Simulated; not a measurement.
# LaIn3, a composed functional: a self-consistent calculation at fixed positions

Program: an electronic-structure code (development build), plane waves with its own PAW datasets. The cell is a known structure type with other elements put in, then strained and with its atoms displaced. It was generated, and needn't be a real material.

## Input

Lengths are in Å, energies in eV and positions fractional. Keys for the starting density, mixing and convergence are left out.

```yaml
crystal:
  lattice:
    - [-0.004546, 3.771393, 3.768365]
    - [3.761453, 0.005037, 3.758782]
    - [3.770291, 3.770648, -0.003801]
  atoms:
    - { symbol: La, position: [0.526103, 0.550954, 0.524764] }
    - { symbol: In, position: [0.231113, 0.159481, 0.307988] }
    - { symbol: In, position: [0.771233, 0.765471, 0.75925] }
    - { symbol: In, position: [0.955172, 0.034565, 0.022138] }
kpoints:
  mp_grid: { grid: [3, 3, 3], shift: [0, 0, 0] }
magnetization:
  spin_polarized: false
scf:
  occupations: { method: fermi_dirac }
hamiltonian:
  pseudopotentials: { kind: paw }
  xc:
    exchange: pbe
    correlation: pbe
    exx: { coeff: 0.424, omega: 0.137 }
basis:
  ecutwfc: 420
```

## Result

The hybrid ran on the mesh above. Its free energy and density were then corrected to a 4×4×4 mesh, by adding the change that a PBE run showed between the two meshes.

- Free energy: -23071.2904 eV per cell, -5767.8226 eV per atom (its zero depends on the PAW datasets)
- Valence electrons: 50
- k-points at the start of the run: 14
- Spin: not polarised

Electrons near each atom are the smooth valence density's integral over a sphere (radii in Å: La 1.40, In 1.40). The spheres may overlap, only waves up to 11 Å⁻¹ are summed, and the values aren't ionic charges.

| Atom | Electrons |
|---|---|
| La 1 | 8.30 |
| In 2 | 11.60 |
| In 3 | 11.50 |
| In 4 | 11.40 |

Long-wave Fourier components of the smooth valence density, as its integral over the cell times exp(-iG·r), in electrons:

| h k l | d, Å | Re | Im |
|---|---|---|---|
| 1 0 0 | 4.356 | 5.50 | 3.77 |
| 0 0 1 | 4.355 | 0.40 | 0.24 |
| 1 1 1 | 4.349 | -1.21 | 3.06 |
| 0 1 0 | 4.341 | 9.67 | 1.48 |
| 1 0 1 | 3.768 | -3.48 | 3.46 |
| 0 1 1 | 3.768 | -4.44 | -6.11 |
| 1 1 0 | 3.765 | -1.95 | -5.70 |
| 1 0 -1 | 2.668 | 22.0 | 5.37 |
| 1 1 2 | 2.666 | 21.9 | -6.24 |
| 2 1 1 | 2.666 | 21.0 | -0.68 |
| 1 -1 0 | 2.663 | 21.7 | 0.52 |
| 0 1 -1 | 2.662 | 20.4 | 4.11 |
| 1 2 1 | 2.659 | 18.6 | -1.73 |
| 0 1 2 | 2.275 | 2.88 | -1.32 |

This state isn't known to be the ground state.
